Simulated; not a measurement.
# AlNb, PBE with spin-orbit coupling: a self-consistent calculation at fixed positions

Program: an electronic-structure code (development build), plane waves with its own PAW datasets. The cell is a known structure type with other elements put in, then strained and with its atoms displaced. It was generated, and needn't be a real material.

## Input

Lengths are in Å, energies in eV and positions fractional. Keys for the starting density, mixing and convergence are left out.

```yaml
crystal:
  lattice:
    - [3.405882, 0.037127, -0.052072]
    - [0.037127, 3.334309, 0.009248]
    - [-0.052072, 0.009248, 3.322376]
  atoms:
    - { symbol: Al, position: [0.010699, 0.996504, 0.973148] }
    - { symbol: Nb, position: [0.491533, 0.501037, 0.503486], spin: 1, spin_axis: [-0.01567, 0.00278, 0.99987] }
kpoints:
  mp_grid: { grid: [5, 5, 5], shift: [0.0, 0.0, 0.5] }
magnetization:
  noncollinear: true
  spin_orbit: true
scf:
  occupations: { method: gaussian, width: 0.0636 }
hamiltonian:
  pseudopotentials: { kind: paw_fr }
  xc: pbe
basis:
  ecutwfc: 420
```

## Result

- Free energy: -5090.6770 eV per cell, -2545.3385 eV per atom (its zero depends on the PAW datasets)
- Energy extrapolated to zero smearing: -5090.6763 eV per cell
- Valence electrons: 16
- k-points at the start of the run: 125
- Spin: spinor wavefunctions, with every site's spin moment under 0.01 μB

Electrons near each atom are the smooth valence density's integral over a sphere (radii in Å: Al 1.40, Nb 1.40). The spheres may overlap, only waves up to 11 Å⁻¹ are summed, and the values aren't ionic charges.

| Atom | Electrons |
|---|---|
| Al 1 | 2.14 |
| Nb 2 | 11.21 |

Long-wave Fourier components of the smooth valence density, as its integral over the cell times exp(-iG·r), in electrons:

| h k l | d, Å | Re | Im |
|---|---|---|---|
| 1 0 0 | 3.404 | -6.87 | -0.48 |
| 0 1 0 | 3.334 | -6.77 | 0.07 |
| 0 0 1 | 3.321 | -6.81 | 0.32 |
| 1 0 -1 | 2.415 | 5.12 | 0.35 |
| 1 1 0 | 2.409 | 5.07 | 0.23 |
| 0 1 1 | 2.360 | 4.91 | -0.12 |
| 1 -1 0 | 2.356 | 4.83 | 0.28 |
| 0 1 -1 | 2.346 | 4.85 | 0.06 |
| 1 0 1 | 2.341 | 4.83 | 0.15 |
| 1 1 -1 | 1.966 | -3.72 | -0.21 |
| 1 -1 -1 | 1.945 | -3.65 | -0.24 |
| 1 1 1 | 1.934 | -3.62 | -0.10 |
| 1 -1 1 | 1.899 | -3.52 | -0.14 |
| 2 0 0 | 1.702 | 2.56 | 0.30 |

This state isn't known to be the ground state.
